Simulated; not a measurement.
# TlAlF4Si2N6, a composed functional: a self-consistent calculation at fixed positions

Program: an electronic-structure code (development build), plane waves with its own PAW datasets. The cell is a stack of two films. It was generated, and needn't be a real material.

## Input

Lengths are in Å, energies in eV and positions fractional. Keys for the starting density, mixing and convergence are left out.

```yaml
crystal:
  lattice:
    - [3.572834, 0.064327, 0.042336]
    - [-0.064327, -3.63135, 0.069687]
    - [0.166999, -0.274888, 14.308558]
  atoms:
    - { symbol: Tl, position: [0.624025, 0.926803, 0.414285] }
    - { symbol: Al, position: [0.151385, 0.403815, 0.186963] }
    - { symbol: F, position: [0.562356, 0.457396, 0.182279] }
    - { symbol: F, position: [0.067905, 0.003873, 0.188412] }
    - { symbol: F, position: [0.150683, 0.415578, 0.044651] }
    - { symbol: F, position: [0.125544, 0.422142, 0.321283] }
    - { symbol: Si, position: [0.316532, 0.746271, 0.566587] }
    - { symbol: Si, position: [0.310394, 0.725278, 0.798238] }
    - { symbol: "N", position: [0.813639, 0.728674, 0.684136] }
    - { symbol: "N", position: [0.759992, 0.691844, 0.930146] }
    - { symbol: "N", position: [0.344695, 0.210799, 0.68255] }
    - { symbol: "N", position: [0.37799, 0.187371, 0.920748] }
    - { symbol: "N", position: [0.813885, 0.23321, 0.575436] }
    - { symbol: "N", position: [0.831586, 0.24827, 0.804045] }
kpoints:
  mp_grid: { grid: [5, 5, 2], shift: [0.0, 0.5, 0.5] }
magnetization:
  spin_polarized: false
scf:
  occupations: { method: cold, width: 0.0289 }
  lower_state_search: "off"
hamiltonian:
  pseudopotentials: { kind: paw }
  xc:
    exchange: { pbe: { weight: 1.0, kappa: 0.83, mu: 0.1465 } }
    correlation: lda
basis:
  ecutwfc: 420
```

## Result

- Free energy: -18764.9260 eV per cell, -1340.3519 eV per atom (its zero depends on the PAW datasets)
- Energy extrapolated to zero smearing: -18764.9253 eV per cell
- Valence electrons: 82
- k-points at the start of the run: 25
- Spin: not polarised

Electrons near each atom are the smooth valence density's integral over a sphere (radii in Å: Tl 1.40, Al 1.40, F 0.96, Si 1.40, N 1.02). The spheres may overlap, only waves up to 11 Å⁻¹ are summed, and the values aren't ionic charges.

| Atom | Electrons |
|---|---|
| Tl 1 | 11.28 |
| Al 2 | 6.54 |
| F 3 | 6.91 |
| F 4 | 6.90 |
| F 5 | 6.62 |
| F 6 | 6.72 |
| Si 7 | 2.90 |
| Si 8 | 2.71 |
| N 9 | 4.34 |
| N 10 | 4.10 |
| N 11 | 4.32 |
| N 12 | 4.12 |
| N 13 | 4.36 |
| N 14 | 4.27 |

Long-wave Fourier components of the smooth valence density, as its integral over the cell times exp(-iG·r), in electrons:

| h k l | d, Å | Re | Im |
|---|---|---|---|
| 0 0 1 | 14.297 | -0.79 | -4.54 |
| 0 0 2 | 7.149 | -5.83 | -0.57 |
| 0 0 3 | 4.766 | 0.55 | 0.10 |
| 0 1 0 | 3.627 | -2.70 | -8.75 |
| 0 0 4 | 3.574 | -6.65 | 12.3 |
| 1 0 0 | 3.570 | 1.32 | 1.33 |
| 0 1 1 | 3.549 | -9.83 | -1.24 |
| 1 0 1 | 3.484 | -2.31 | -10.1 |
| 0 1 -1 | 3.484 | -9.33 | -7.38 |
| 1 0 -1 | 3.444 | 10.5 | -5.82 |
| 0 1 2 | 3.287 | -2.09 | 7.55 |
| 1 0 2 | 3.226 | -8.09 | -2.39 |
| 0 1 -2 | 3.185 | 6.01 | -1.46 |
| 1 0 -2 | 3.163 | 0.13 | 6.30 |

This state isn't known to be the ground state.
